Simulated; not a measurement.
# La2Fe4, HSE06: a self-consistent calculation at fixed positions

Program: an electronic-structure code (development build), plane waves with its own PAW datasets. The cell is a known structure type with other elements put in, at an estimated volume. It was generated, and needn't be a real material.

## Input

Lengths are in Å, energies in eV and positions fractional. Keys for the starting density, mixing and convergence are left out.

```yaml
crystal:
  lattice:
    - [0.0, 3.888699, 3.888699]
    - [3.888699, 0.0, 3.888699]
    - [3.888699, 3.888699, 0.0]
  atoms:
    - { symbol: La, position: [0.0, 0.0, 0.0] }
    - { symbol: La, position: [0.25, 0.25, 0.25] }
    - { symbol: Fe, position: [0.625, 0.625, 0.625] }
    - { symbol: Fe, position: [0.125, 0.625, 0.625] }
    - { symbol: Fe, position: [0.625, 0.625, 0.125] }
    - { symbol: Fe, position: [0.625, 0.125, 0.625] }
kpoints:
  mp_grid: { grid: [2, 2, 2], shift: [0, 0, 0] }
magnetization:
  spin_polarized: false
scf:
  occupations: { method: fermi_dirac }
hamiltonian:
  pseudopotentials: { kind: paw }
  xc: hse06
basis:
  ecutwfc: 420
```

## Result

The hybrid ran on the mesh above. Its free energy and density were then corrected to a 4×4×4 mesh, by adding the change that a PBE run showed between the two meshes.

- Free energy: -30416.1767 eV per cell, -5069.3628 eV per atom (its zero depends on the PAW datasets)
- Valence electrons: 86
- k-points at the start of the run: 3
- Spin: not polarised

Electrons near each atom are the smooth valence density's integral over a sphere (radii in Å: La 1.40, Fe 1.40). The spheres may overlap, only waves up to 11 Å⁻¹ are summed, and the values aren't ionic charges.

| Atom | Electrons |
|---|---|
| La 1 | 8.27 |
| La 2 | 8.27 |
| Fe 3 | 15.45 |
| Fe 4 | 15.45 |
| Fe 5 | 15.45 |
| Fe 6 | 15.45 |

Long-wave Fourier components of the smooth valence density, as its integral over the cell times exp(-iG·r), in electrons:

| h k l | d, Å | Re | Im |
|---|---|---|---|
| 0 1 0 | 4.490 | -12.6 | 12.6 |
| 1 0 0 | 4.490 | -12.6 | 12.6 |
| 0 0 1 | 4.490 | -12.6 | 12.6 |
| 1 1 1 | 4.490 | -12.6 | -12.6 |
| 1 -1 0 | 2.750 | 6.62 | 0.00 |
| 0 1 -1 | 2.750 | 6.62 | 0.00 |
| 1 0 -1 | 2.750 | 6.62 | 0.00 |
| 1 2 1 | 2.750 | 6.62 | 0.00 |
| 2 1 1 | 2.750 | 6.62 | 0.00 |
| 1 1 2 | 2.750 | 6.62 | 0.00 |
| 0 2 1 | 2.345 | 16.0 | 16.0 |
| 1 2 0 | 2.345 | 16.0 | 16.0 |
| 2 0 1 | 2.345 | 16.0 | 16.0 |
| 2 1 0 | 2.345 | 16.0 | 16.0 |

This state isn't known to be the ground state.
